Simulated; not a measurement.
# S7NaP2In, r2SCAN: a self-consistent calculation at fixed positions

Program: an electronic-structure code (development build), plane waves with its own PAW datasets. The cell is a known structure type with other elements put in, then strained and with its atoms displaced. It was generated, and needn't be a real material.

## Input

Lengths are in Å, energies in eV and positions fractional. Keys for the starting density, mixing and convergence are left out.

```yaml
crystal:
  lattice:
    - [4.161754, 4.681592, 0.019139]
    - [4.3006, -4.803475, -0.053277]
    - [0.969795, -0.05894, -6.111008]
  atoms:
    - { symbol: S, position: [0.707263, 0.625964, 0.296958] }
    - { symbol: S, position: [0.364563, 0.301585, 0.713352] }
    - { symbol: S, position: [0.895371, 0.512683, 0.831747] }
    - { symbol: S, position: [0.483231, 0.10624, 0.177069] }
    - { symbol: Na, position: [0.912699, 0.084705, 0.49832] }
    - { symbol: P, position: [0.961469, 0.63983, 0.0822] }
    - { symbol: P, position: [0.360866, 0.035239, 0.918757] }
    - { symbol: In, position: [0.495974, 0.499463, 0.006432] }
    - { symbol: S, position: [0.043477, 0.964843, 0.003721] }
    - { symbol: S, position: [0.17973, 0.526922, 0.248251] }
    - { symbol: S, position: [0.47278, 0.818916, 0.747219] }
kpoints:
  mp_grid: { grid: [3, 3, 3], shift: [0.0, 0.0, 0.5] }
magnetization:
  spin_polarized: false
scf:
  occupations: { method: gaussian, width: 0.0741 }
  lower_state_search: "off"
hamiltonian:
  pseudopotentials: { kind: paw }
  xc: r2scan
basis:
  ecutwfc: 500
```

## Result

- Free energy: -14964.5064 eV per cell, -1360.4097 eV per atom (its zero depends on the PAW datasets)
- Energy extrapolated to zero smearing: -14964.5064 eV per cell
- Valence electrons: 74
- k-points at the start of the run: 14
- Spin: not polarised

Electrons near each atom are the smooth valence density's integral over a sphere (radii in Å: S 1.32, Na 1.40, P 1.39, In 1.40). The spheres may overlap, only waves up to 11 Å⁻¹ are summed, and the values aren't ionic charges.

| Atom | Electrons |
|---|---|
| S 1 | 5.61 |
| S 2 | 5.56 |
| S 3 | 5.65 |
| S 4 | 5.63 |
| Na 5 | 8.06 |
| P 6 | 6.17 |
| P 7 | 6.07 |
| In 8 | 11.63 |
| S 9 | 5.72 |
| S 10 | 5.67 |
| S 11 | 5.56 |

Long-wave Fourier components of the smooth valence density, as its integral over the cell times exp(-iG·r), in electrons:

| h k l | d, Å | Re | Im |
|---|---|---|---|
| 0 1 0 | 6.350 | -7.06 | 0.57 |
| 1 0 0 | 6.186 | -6.58 | -1.18 |
| 0 0 1 | 6.106 | 16.5 | -0.72 |
| 1 -1 0 | 4.741 | 11.0 | -3.38 |
| 0 1 1 | 4.724 | -8.42 | 8.67 |
| 1 0 1 | 4.604 | -7.80 | -9.15 |
| 1 1 0 | 4.175 | 3.33 | 0.08 |
| 0 1 -1 | 4.137 | -12.9 | 1.65 |
| 1 0 -1 | 4.127 | -12.9 | -2.93 |
| 1 -1 -1 | 3.772 | 3.18 | -12.8 |
| 1 1 1 | 3.737 | 5.58 | -0.30 |
| 1 -1 1 | 3.718 | 2.25 | -13.1 |
| 1 1 -1 | 3.215 | -4.57 | 0.42 |
| 0 2 0 | 3.175 | 17.0 | -10.3 |

This state isn't known to be the ground state.
